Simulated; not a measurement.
# Rh3BGd, PBE: a self-consistent calculation at fixed positions

Program: an electronic-structure code (development build), plane waves with its own PAW datasets. The cell is strained, with displaced atoms. It was generated, and needn't be a real material.

## Input

Lengths are in Å, energies in eV and positions fractional. Keys for the starting density, mixing and convergence are left out.

```yaml
crystal:
  lattice:
    - [4.163182, -0.001146, -0.010074]
    - [-0.001146, 4.133221, 0.011743]
    - [-0.010074, 0.011743, 4.194249]
  atoms:
    - { symbol: Rh, position: [0.001399, 0.499669, 0.501448] }
    - { symbol: Rh, position: [0.504487, 0.991019, 0.494617] }
    - { symbol: Rh, position: [0.495408, 0.500862, 0.003034] }
    - { symbol: B, position: [0.496186, 0.500511, 0.510596] }
    - { symbol: Gd, position: [0.001553, 0.999804, 0.003277] }
kpoints:
  mp_grid: { grid: [4, 4, 4], shift: [0.0, 0.0, 0.0] }
magnetization:
  spin_polarized: false
scf:
  occupations: { method: fermi_dirac }
  lower_state_search: "off"
hamiltonian:
  pseudopotentials: { kind: paw }
  xc: pbe
basis:
  ecutwfc: 420
```

## Result

- Free energy: -28693.0157 eV per cell, -5738.6031 eV per atom (its zero depends on the PAW datasets)
- Energy extrapolated to zero smearing: -28692.5405 eV per cell
- Valence electrons: 72
- k-points at the start of the run: 36
- Spin: not polarised

Electrons near each atom are the smooth valence density's integral over a sphere (radii in Å: Rh 1.40, B 1.15, Gd 1.40). The spheres may overlap, only waves up to 11 Å⁻¹ are summed, and the values aren't ionic charges.

| Atom | Electrons |
|---|---|
| Rh 1 | 16.51 |
| Rh 2 | 16.52 |
| Rh 3 | 16.49 |
| B 4 | 3.49 |
| Gd 5 | 16.00 |

Long-wave Fourier components of the smooth valence density, as its integral over the cell times exp(-iG·r), in electrons:

| h k l | d, Å | Re | Im |
|---|---|---|---|
| 0 0 1 | 4.194 | -1.99 | -0.72 |
| 1 0 0 | 4.163 | -1.98 | -0.31 |
| 0 1 0 | 4.133 | -2.00 | 0.82 |
| 1 0 -1 | 2.962 | 1.09 | -0.92 |
| 0 1 1 | 2.952 | 1.14 | -1.08 |
| 1 0 1 | 2.948 | 1.08 | -0.23 |
| 0 1 -1 | 2.936 | 1.08 | 0.05 |
| 1 -1 0 | 2.934 | 1.11 | 1.30 |
| 1 1 0 | 2.932 | 1.08 | -0.04 |
| 1 -1 -1 | 2.413 | 33.2 | -0.60 |
| 1 1 1 | 2.404 | 33.1 | 0.24 |
| 1 1 -1 | 2.403 | 33.1 | 0.36 |
| 1 -1 1 | 2.396 | 33.0 | -0.71 |
| 0 0 2 | 2.097 | 29.0 | -0.30 |

This state isn't known to be the ground state.
